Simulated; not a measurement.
# Co4Sn4Er4, a composed functional: a self-consistent calculation at fixed positions

Program: an electronic-structure code (development build), plane waves with its own PAW datasets. The cell is a known structure type with other elements put in, at an estimated volume. It was generated, and needn't be a real material.

## Input

Lengths are in Å, energies in eV and positions fractional. Keys for the starting density, mixing and convergence are left out.

```yaml
crystal:
  lattice:
    - [7.046183, 0.0, 0.0]
    - [0.0, 4.476236, 0.0]
    - [0.0, 0.0, 7.359303]
  atoms:
    - { symbol: Co, position: [0.161, 0.25, 0.561] }
    - { symbol: Co, position: [0.339, 0.75, 0.061] }
    - { symbol: Co, position: [0.661, 0.25, 0.939] }
    - { symbol: Co, position: [0.839, 0.75, 0.439] }
    - { symbol: Sn, position: [0.83, 0.25, 0.574] }
    - { symbol: Sn, position: [0.67, 0.75, 0.074] }
    - { symbol: Sn, position: [0.33, 0.25, 0.926] }
    - { symbol: Sn, position: [0.17, 0.75, 0.426] }
    - { symbol: Er, position: [0.026, 0.25, 0.206] }
    - { symbol: Er, position: [0.474, 0.75, 0.706] }
    - { symbol: Er, position: [0.526, 0.25, 0.294] }
    - { symbol: Er, position: [0.974, 0.75, 0.794] }
kpoints:
  mp_grid: { grid: [3, 4, 3], shift: [0.5, 0.0, 0.5] }
magnetization:
  spin_polarized: false
scf:
  occupations: { method: fermi_dirac }
  lower_state_search: "off"
hamiltonian:
  pseudopotentials: { kind: paw }
  xc: { exchange: { pbe: 0.2, b88: 0.8 }, correlation: pbe }
basis:
  ecutwfc: 420
```

## Result

- Free energy: -93139.8004 eV per cell, -7761.6500 eV per atom (its zero depends on the PAW datasets)
- Energy extrapolated to zero smearing: -93138.6340 eV per cell
- Valence electrons: 212
- k-points at the start of the run: 12
- Spin: not polarised

Electrons near each atom are the smooth valence density's integral over a sphere (radii in Å: Co 1.39, Sn 1.40, Er 1.40). The spheres may overlap, only waves up to 11 Å⁻¹ are summed, and the values aren't ionic charges.

| Atom | Electrons |
|---|---|
| Co 1 | 16.94 |
| Co 2 | 16.94 |
| Co 3 | 16.94 |
| Co 4 | 16.94 |
| Sn 5 | 12.71 |
| Sn 6 | 12.71 |
| Sn 7 | 12.71 |
| Sn 8 | 12.71 |
| Er 9 | 20.13 |
| Er 10 | 20.13 |
| Er 11 | 20.13 |
| Er 12 | 20.13 |

Long-wave Fourier components of the smooth valence density, as its integral over the cell times exp(-iG·r), in electrons:

| h k l | d, Å | Re | Im |
|---|---|---|---|
| 1 0 1 | 5.090 | -29.5 | 0.00 |
| 1 0 -1 | 5.090 | -29.5 | 0.00 |
| 0 1 1 | 3.824 | -25.5 | 0.00 |
| 0 1 -1 | 3.824 | 25.5 | 0.00 |
| 0 0 2 | 3.680 | 7.12 | 0.00 |
| 2 0 0 | 3.523 | 16.7 | 0.00 |
| 1 1 1 | 3.361 | 11.2 | 0.00 |
| 1 1 -1 | 3.361 | 11.2 | 0.00 |
| 1 -1 1 | 3.361 | -11.2 | 0.00 |
| 1 -1 -1 | 3.361 | -11.2 | 0.00 |
| 1 0 2 | 3.262 | -11.6 | 0.00 |
| 1 0 -2 | 3.262 | 11.6 | 0.00 |
| 2 0 1 | 3.178 | -14.2 | 0.00 |
| 2 0 -1 | 3.178 | 14.2 | 0.00 |

This state isn't known to be the ground state.
